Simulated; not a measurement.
# Ga4K4Ni4, PBE: a self-consistent calculation at fixed positions

Program: an electronic-structure code (development build), plane waves with its own PAW datasets. The cell is a known structure type with other elements put in, then strained and with its atoms displaced. It was generated, and needn't be a real material.

## Input

Lengths are in Å, energies in eV and positions fractional. Keys for the starting density, mixing and convergence are left out.

```yaml
crystal:
  lattice:
    - [7.023338, -0.030382, -0.079066]
    - [-0.019162, 4.384479, 0.0024]
    - [-0.085877, 0.004133, 7.607856]
  atoms:
    - { symbol: Ga, position: [0.305902, 0.25652, 0.391072] }
    - { symbol: Ga, position: [0.209379, 0.75703, 0.922202] }
    - { symbol: Ga, position: [0.812279, 0.256723, 0.097557] }
    - { symbol: Ga, position: [0.685958, 0.761294, 0.587575] }
    - { symbol: K, position: [0.99533, 0.279546, 0.699343] }
    - { symbol: K, position: [0.504017, 0.761371, 0.210328] }
    - { symbol: K, position: [0.49009, 0.243337, 0.795963] }
    - { symbol: K, position: [0.011461, 0.746456, 0.294324] }
    - { symbol: Ni, position: [0.202276, 0.244962, 0.106136] }
    - { symbol: Ni, position: [0.287233, 0.755556, 0.576873] }
    - { symbol: Ni, position: [0.697084, 0.268468, 0.417605] }
    - { symbol: Ni, position: [0.793272, 0.754355, 0.915222] }
kpoints:
  mp_grid: { grid: [3, 4, 3], shift: [0.5, 0.5, 0.5] }
magnetization:
  spin_polarized: false
scf:
  occupations: { method: fermi_dirac }
  lower_state_search: "off"
hamiltonian:
  pseudopotentials: { kind: paw }
  xc: pbe
basis:
  ecutwfc: 420
```

## Result

- Free energy: -44637.9394 eV per cell, -3719.8283 eV per atom (its zero depends on the PAW datasets)
- Energy extrapolated to zero smearing: -44637.8294 eV per cell
- Valence electrons: 160
- k-points at the start of the run: 18
- Spin: not polarised

Electrons near each atom are the smooth valence density's integral over a sphere (radii in Å: Ga 1.40, K 1.40, Ni 1.38). The spheres may overlap, only waves up to 11 Å⁻¹ are summed, and the values aren't ionic charges.

| Atom | Electrons |
|---|---|
| Ga 1 | 12.12 |
| Ga 2 | 11.93 |
| Ga 3 | 11.97 |
| Ga 4 | 11.98 |
| K 5 | 8.02 |
| K 6 | 8.07 |
| K 7 | 8.05 |
| K 8 | 8.06 |
| Ni 9 | 17.57 |
| Ni 10 | 17.41 |
| Ni 11 | 17.47 |
| Ni 12 | 17.41 |

Long-wave Fourier components of the smooth valence density, as its integral over the cell times exp(-iG·r), in electrons:

| h k l | d, Å | Re | Im |
|---|---|---|---|
| 0 0 1 | 7.606 | -1.41 | -5.22 |
| 1 0 0 | 7.022 | -1.14 | -1.71 |
| 1 0 -1 | 5.218 | 24.1 | 1.06 |
| 1 0 1 | 5.103 | 16.6 | -0.65 |
| 0 1 0 | 4.384 | -0.62 | 0.17 |
| 0 0 2 | 3.803 | 22.3 | -1.14 |
| 0 1 1 | 3.800 | -28.4 | 1.67 |
| 0 1 -1 | 3.797 | 32.6 | -0.35 |
| 1 -1 0 | 3.733 | -1.70 | -1.31 |
| 1 1 0 | 3.704 | -1.07 | -2.71 |
| 2 0 0 | 3.511 | -56.1 | -1.75 |
| 1 0 -2 | 3.376 | 14.4 | 6.96 |
| 1 -1 -1 | 3.369 | 18.2 | 3.56 |
| 1 1 -1 | 3.345 | -15.8 | -0.71 |

This state isn't known to be the ground state.
